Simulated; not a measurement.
# Ge2Se4, PBE with spin-orbit coupling: a self-consistent calculation at fixed positions

Program: an electronic-structure code (development build), plane waves with its own PAW datasets. The cell is strained, with displaced atoms. It was generated, and needn't be a real material.

## Input

Lengths are in Å, energies in eV and positions fractional. Keys for the starting density, mixing and convergence are left out.

```yaml
crystal:
  lattice:
    - [-0.042917, 5.635348, -0.08456]
    - [5.607017, -0.042917, 0.071674]
    - [2.717386, 2.872505, -5.045162]
  atoms:
    - { symbol: Ge, position: [0.475403, 0.485208, 0.027962] }
    - { symbol: Se, position: [0.362938, 0.916154, 0.760452] }
    - { symbol: Se, position: [0.060447, 0.084244, 0.33157] }
    - { symbol: Se, position: [0.860924, 0.366264, 0.721445] }
    - { symbol: Se, position: [0.631228, 0.592198, 0.276951] }
    - { symbol: Ge, position: [0.247089, 0.727272, 0.524044] }
kpoints:
  mp_grid: { grid: [4, 4, 4], shift: [0.5, 0.0, 0.5] }
magnetization:
  noncollinear: true
  spin_orbit: true
scf:
  occupations: { method: fermi_dirac }
hamiltonian:
  pseudopotentials: { kind: paw_fr }
  xc: pbe
basis:
  ecutwfc: 420
```

## Result

- Free energy: -30468.0832 eV per cell, -5078.0139 eV per atom (its zero depends on the PAW datasets)
- Energy extrapolated to zero smearing: -30468.0794 eV per cell
- Valence electrons: 92
- k-points at the start of the run: 32
- Spin: spinor wavefunctions, with every site's spin moment under 0.01 μB

Electrons near each atom are the smooth valence density's integral over a sphere (radii in Å: Ge 1.40, Se 1.40). The spheres may overlap, only waves up to 11 Å⁻¹ are summed, and the values aren't ionic charges.

| Atom | Electrons |
|---|---|
| Ge 1 | 12.85 |
| Se 2 | 14.87 |
| Se 3 | 14.93 |
| Se 4 | 14.94 |
| Se 5 | 14.98 |
| Ge 6 | 13.03 |

Long-wave Fourier components of the smooth valence density, as its integral over the cell times exp(-iG·r), in electrons:

| h k l | d, Å | Re | Im |
|---|---|---|---|
| 0 0 1 | 5.036 | -10.6 | 1.41 |
| 1 0 1 | 4.980 | -11.5 | 8.04 |
| 0 1 0 | 4.951 | -10.3 | 7.88 |
| 1 0 0 | 4.855 | -8.03 | -8.45 |
| 0 1 1 | 4.846 | -8.69 | -2.60 |
| 1 -1 0 | 4.003 | 0.33 | -3.71 |
| 1 1 1 | 3.944 | -0.83 | -0.26 |
| 1 -1 1 | 3.195 | 16.2 | -46.6 |
| 1 1 2 | 3.110 | 23.4 | 39.3 |
| 1 1 0 | 3.100 | 27.4 | -37.6 |
| 1 -1 -1 | 3.075 | 10.6 | 43.5 |
| 1 0 2 | 2.922 | -4.91 | -9.34 |
| 0 1 -1 | 2.913 | -10.9 | -10.9 |
| 0 1 2 | 2.849 | -7.09 | 19.3 |

This state isn't known to be the ground state.
